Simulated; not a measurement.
# Ga2CaCr2, ωPBEh: a self-consistent calculation at fixed positions

Program: an electronic-structure code (development build), plane waves with its own PAW datasets. The cell is a known structure type with other elements put in, at an estimated volume. It was generated, and needn't be a real material.

## Input

Lengths are in Å, energies in eV and positions fractional. Keys for the starting density, mixing and convergence are left out.

```yaml
crystal:
  lattice:
    - [0.0, 4.178103, 0.0]
    - [4.178103, 0.0, 0.0]
    - [2.089051, 2.089051, -5.378893]
  atoms:
    - { symbol: Ga, position: [0.38767, 0.38767, 0.22466] }
    - { symbol: Ga, position: [0.61233, 0.61233, 0.77534] }
    - { symbol: Ca, position: [0.0, 0.0, 0.0] }
    - { symbol: Cr, position: [0.75, 0.25, 0.5], spin: -3.0 }
    - { symbol: Cr, position: [0.25, 0.75, 0.5], spin: 3.0 }
kpoints:
  mp_grid: { grid: [5, 5, 4], shift: [0, 0, 0] }
magnetization:
  spin_polarized: true
scf:
  occupations: { method: fermi_dirac, width: 0.0189 }
hamiltonian:
  pseudopotentials: { kind: paw }
  xc: wpbeh
basis:
  ecutwfc: 420
```

## Result

- Free energy: -16140.6531 eV per cell, -3228.1306 eV per atom (its zero depends on the PAW datasets)
- Energy extrapolated to zero smearing: -16140.6517 eV per cell
- Valence electrons: 64
- k-points at the start of the run: 33
- Spin: collinear
- Total spin moment of the cell: about -0.2 μB

Electrons near each atom are the smooth valence density's integral over a sphere (radii in Å: Ga 1.40, Ca 1.40, Cr 1.40). The spheres may overlap, only waves up to 11 Å⁻¹ are summed, and the values aren't ionic charges. The spin moments are the program's own, from other spheres that don't overlap.

| Atom | Electrons | Spin moment, μB |
|---|---|---|
| Ga 1 | 12.34 | -0.01 |
| Ga 2 | 12.34 | -0.01 |
| Ca 3 | 8.46 | -0.02 |
| Cr 4 | 13.29 | -3.65 |
| Cr 5 | 13.29 | 3.61 |

Long-wave Fourier components of the smooth valence density, as its integral over the cell times exp(-iG·r), in electrons:

| h k l | d, Å | Re | Im |
|---|---|---|---|
| 0 0 1 | 5.379 | -12.7 | 0.00 |
| 0 1 0 | 3.895 | -8.94 | 0.01 |
| 0 1 1 | 3.895 | -8.95 | -0.01 |
| 1 0 0 | 3.895 | -8.94 | -0.01 |
| 1 0 1 | 3.895 | -8.95 | 0.01 |
| 1 1 1 | 2.954 | 4.98 | 0.00 |
| 1 -1 0 | 2.954 | 4.99 | 0.00 |
| 0 1 -1 | 2.721 | 14.0 | 0.01 |
| 1 0 -1 | 2.721 | 14.0 | -0.01 |
| 0 1 2 | 2.721 | 14.0 | -0.02 |
| 1 0 2 | 2.721 | 14.0 | 0.02 |
| 0 0 2 | 2.689 | 6.32 | 0.00 |
| 1 1 0 | 2.590 | 24.4 | 0.00 |
| 1 1 2 | 2.590 | 24.4 | 0.00 |

This state isn't known to be the ground state.
